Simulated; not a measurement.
# Sn2S2Co3, PBE with spin-orbit coupling: a self-consistent calculation at fixed positions

Program: an electronic-structure code (development build), plane waves with its own PAW datasets. The cell is a known structure type with other elements put in, at an estimated volume. It was generated, and needn't be a real material.

## Input

Lengths are in Å, energies in eV and positions fractional. Keys for the starting density, mixing and convergence are left out.

```yaml
crystal:
  lattice:
    - [2.732249, 1.577464, 4.39907]
    - [-2.732249, 1.577464, 4.39907]
    - [0.0, -3.154927, 4.39907]
  atoms:
    - { symbol: Sn, position: [0.5, 0.5, 0.5] }
    - { symbol: S, position: [0.2178, 0.2178, 0.2178] }
    - { symbol: S, position: [0.7822, 0.7822, 0.7822] }
    - { symbol: Co, position: [0.5, 0.5, 0.0], spin: 3, spin_axis: [0.50472, 0.2914, 0.81262] }
    - { symbol: Co, position: [0.0, 0.5, 0.5], spin: 3, spin_axis: [0.50472, 0.2914, 0.81262] }
    - { symbol: Co, position: [0.5, 0.0, 0.5], spin: 3, spin_axis: [0.50472, 0.2914, 0.81262] }
    - { symbol: Sn, position: [0.0, 0.0, 0.0] }
kpoints:
  mp_grid: { grid: [4, 4, 4], shift: [0.5, 0.5, 0.5] }
magnetization:
  noncollinear: true
  spin_orbit: true
scf:
  occupations: { method: fermi_dirac }
hamiltonian:
  pseudopotentials: { kind: paw_fr }
  xc: pbe
basis:
  ecutwfc: 420
```

## Result

- Free energy: -29238.4433 eV per cell, -4176.9205 eV per atom (its zero depends on the PAW datasets)
- Energy extrapolated to zero smearing: -29238.3780 eV per cell
- Valence electrons: 91
- k-points at the start of the run: 32
- Spin: spinor wavefunctions
- Total spin moment of the cell: about (0.6, 0.3, 0.5) μB

Electrons near each atom are the smooth valence density's integral over a sphere (radii in Å: Sn 1.40, S 1.32, Co 1.39). The spheres may overlap, only waves up to 11 Å⁻¹ are summed, and the values aren't ionic charges. The spin moments are the program's own, under a smooth weight round each atom that overlaps its neighbours', so an atom can show some of a neighbour's spin and they needn't add up to the total.

| Atom | Electrons | Spin moment (x, y, z), μB |
|---|---|---|
| Sn 1 | 12.26 | -0.01, -0.01, -0.01 |
| S 2 | 5.54 | 0.01, 0.01, 0.01 |
| S 3 | 5.54 | 0.01, 0.01, 0.01 |
| Co 4 | 17.06 | 0.20, 0.12, 0.17 |
| Co 5 | 17.06 | 0.20, 0.11, 0.18 |
| Co 6 | 17.06 | 0.21, 0.11, 0.17 |
| Sn 7 | 12.24 | -0.01, 0.00, 0.00 |

Long-wave Fourier components of the smooth valence density, as its integral over the cell times exp(-iG·r), in electrons:

| h k l | d, Å | Re | Im |
|---|---|---|---|
| 0 1 0 | 4.455 | -13.0 | 0.00 |
| 1 0 0 | 4.455 | -13.0 | 0.00 |
| 0 0 1 | 4.455 | -13.0 | 0.00 |
| 1 1 1 | 4.399 | 39.3 | 0.00 |
| 0 1 1 | 3.846 | -1.15 | 0.00 |
| 1 0 1 | 3.846 | -1.15 | 0.00 |
| 1 1 0 | 3.846 | -1.15 | 0.00 |
| 1 -1 0 | 2.732 | 7.18 | 0.00 |
| 0 1 -1 | 2.732 | 7.18 | 0.00 |
| 1 0 -1 | 2.732 | 7.18 | 0.00 |
| 1 2 1 | 2.707 | 5.76 | 0.00 |
| 2 1 1 | 2.707 | 5.76 | 0.00 |
| 1 1 2 | 2.707 | 5.76 | 0.00 |
| 1 -1 1 | 2.329 | 32.9 | 0.00 |

This state isn't known to be the ground state.
